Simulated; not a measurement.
# Pt4Bi8, r2SCAN: a self-consistent calculation at fixed positions

Program: an electronic-structure code (development build), plane waves with its own PAW datasets. The cell matches entry 9014032 of the Crystallography Open Database, at 1.046 times its volume per atom.

## Input

Lengths are in Å, energies in eV and positions fractional. Keys for the starting density, mixing and convergence are left out.

```yaml
crystal:
  lattice:
    - [6.80458793, 0.0, 0.0]
    - [0.0, 6.80458793, 0.0]
    - [0.0, 0.0, 6.80458793]
  atoms:
    - { symbol: Pt, position: [0.0, 0.0, 0.0] }
    - { symbol: Pt, position: [0.5, 0.0, 0.5] }
    - { symbol: Pt, position: [0.5, 0.5, 0.0] }
    - { symbol: Pt, position: [0.0, 0.5, 0.5] }
    - { symbol: Bi, position: [0.371, 0.371, 0.371] }
    - { symbol: Bi, position: [0.129, 0.629, 0.871] }
    - { symbol: Bi, position: [0.871, 0.129, 0.629] }
    - { symbol: Bi, position: [0.629, 0.871, 0.129] }
    - { symbol: Bi, position: [0.629, 0.629, 0.629] }
    - { symbol: Bi, position: [0.871, 0.371, 0.129] }
    - { symbol: Bi, position: [0.129, 0.871, 0.371] }
    - { symbol: Bi, position: [0.371, 0.129, 0.871] }
kpoints:
  mp_grid: { grid: [3, 3, 3], shift: [0.0, 0.0, 0.0] }
magnetization:
  spin_polarized: false
scf:
  occupations: { method: fermi_dirac, width: 0.0167 }
  lower_state_search: "off"
hamiltonian:
  pseudopotentials: { kind: paw }
  xc: r2scan
basis:
  ecutwfc: 500
```

## Result

- Free energy: -149438.5824 eV per cell, -12453.2152 eV per atom (its zero depends on the PAW datasets)
- Energy extrapolated to zero smearing: -149438.5802 eV per cell
- Valence electrons: 192
- k-points at the start of the run: 4
- Spin: not polarised

Electrons near each atom are the smooth valence density's integral over a sphere (radii in Å: Pt 1.40, Bi 1.40). The spheres may overlap, only waves up to 11 Å⁻¹ are summed, and the values aren't ionic charges.

| Atom | Electrons |
|---|---|
| Pt 1 | 17.02 |
| Pt 2 | 17.02 |
| Pt 3 | 17.02 |
| Pt 4 | 17.02 |
| Bi 5 | 12.85 |
| Bi 6 | 12.85 |
| Bi 7 | 12.85 |
| Bi 8 | 12.85 |
| Bi 9 | 12.85 |
| Bi 10 | 12.85 |
| Bi 11 | 12.85 |
| Bi 12 | 12.85 |

Long-wave Fourier components of the smooth valence density, as its integral over the cell times exp(-iG·r), in electrons:

| h k l | d, Å | Re | Im |
|---|---|---|---|
| 1 1 1 | 3.929 | 27.0 | 0.00 |
| 1 1 -1 | 3.929 | 27.0 | 0.00 |
| 1 -1 1 | 3.929 | 27.0 | 0.00 |
| 1 -1 -1 | 3.929 | 27.0 | 0.00 |
| 0 0 2 | 3.402 | 45.0 | 0.00 |
| 0 2 0 | 3.402 | 45.0 | 0.00 |
| 2 0 0 | 3.402 | 45.0 | 0.00 |
| 0 2 1 | 3.043 | 46.3 | 0.00 |
| 0 2 -1 | 3.043 | -46.3 | 0.00 |
| 1 0 2 | 3.043 | 46.3 | 0.00 |
| 1 0 -2 | 3.043 | -46.3 | 0.00 |
| 2 1 0 | 3.043 | 46.3 | 0.00 |
| 2 -1 0 | 3.043 | -46.3 | 0.00 |
| 1 1 2 | 2.778 | -28.8 | 0.00 |

This state isn't known to be the ground state.
